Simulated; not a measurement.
# Fe2O6La2, PBE +U: a self-consistent calculation at fixed positions

Program: an electronic-structure code (development build), plane waves with its own PAW datasets. The cell is a known structure type with other elements put in, at an estimated volume. It was generated, and needn't be a real material.

## Input

Lengths are in Å, energies in eV and positions fractional. Keys for the starting density, mixing and convergence are left out.

```yaml
crystal:
  lattice:
    - [3.98946282, 0.0, 0.0]
    - [0.0, 3.98946282, 0.0]
    - [0.0, 0.0, 7.97892564]
  atoms:
    - { symbol: Fe, position: [0.0, 0.0, 0.0], spin: 5.0 }
    - { symbol: Fe, position: [0.0, 0.0, 0.5], spin: -5.0 }
    - { symbol: O, position: [0.5, 0.0, 0.0] }
    - { symbol: O, position: [0.5, 0.0, 0.5] }
    - { symbol: O, position: [0.0, 0.5, 0.0] }
    - { symbol: O, position: [0.0, 0.5, 0.5] }
    - { symbol: O, position: [0.0, 0.0, 0.25] }
    - { symbol: O, position: [0.0, 0.0, 0.75] }
    - { symbol: La, position: [0.5, 0.5, 0.25] }
    - { symbol: La, position: [0.5, 0.5, 0.75] }
kpoints:
  mp_grid: { grid: [5, 5, 3], shift: [0.0, 0.0, 0.5] }
magnetization:
  spin_polarized: true
scf:
  occupations: { method: fermi_dirac, width: 0.0108 }
hamiltonian:
  pseudopotentials: { kind: paw }
  xc: pbe
  hubbard:
    projectors: all-electron-ortho-atomic
    sites: [{ species: Fe, l: d, u_eff: 6.53 }]
basis:
  ecutwfc: 420
```

## Result

- Free energy: -24868.6237 eV per cell, -2486.8624 eV per atom (its zero depends on the PAW datasets)
- Energy extrapolated to zero smearing: -24868.6237 eV per cell
- Valence electrons: 90
- k-points at the start of the run: 12
- Spin: collinear
- Total spin moment of the cell: about 0.0 μB

Electrons near each atom are the smooth valence density's integral over a sphere (radii in Å: Fe 1.40, O 0.95, La 1.40). The spheres may overlap, only waves up to 11 Å⁻¹ are summed, and the values aren't ionic charges. The spin moments are the program's own, from other spheres that don't overlap.

| Atom | Electrons | Spin moment, μB |
|---|---|---|
| Fe 1 | 15.94 | 3.99 |
| Fe 2 | 15.94 | -3.99 |
| O 3 | 5.70 | 0.16 |
| O 4 | 5.70 | -0.16 |
| O 5 | 5.70 | 0.16 |
| O 6 | 5.70 | -0.16 |
| O 7 | 5.70 | 0.00 |
| O 8 | 5.70 | 0.00 |
| La 9 | 8.03 | 0.00 |
| La 10 | 8.03 | 0.00 |

Long-wave Fourier components of the smooth valence density, as the integral over the cell of the density times exp(-iG·r), in electrons:

| h k l | d, Å | Re | Im |
|---|---|---|---|
| 0 0 2 | 3.990 | 24.0 | 0.00 |
| 0 1 0 | 3.990 | 24.0 | 0.00 |
| 1 0 0 | 3.990 | 24.0 | 0.00 |
| 0 1 2 | 2.821 | 19.9 | 0.00 |
| 0 1 -2 | 2.821 | 19.9 | 0.00 |
| 1 0 2 | 2.821 | 19.9 | 0.00 |
| 1 0 -2 | 2.821 | 19.9 | 0.00 |
| 1 1 0 | 2.821 | 19.9 | 0.00 |
| 1 -1 0 | 2.821 | 19.9 | 0.00 |
| 1 1 2 | 2.303 | -7.55 | 0.00 |
| 1 1 -2 | 2.303 | -7.55 | 0.00 |
| 1 -1 2 | 2.303 | -7.55 | 0.00 |
| 1 -1 -2 | 2.303 | -7.55 | 0.00 |
| 0 0 4 | 1.995 | 37.4 | 0.00 |

This state isn't known to be the ground state.
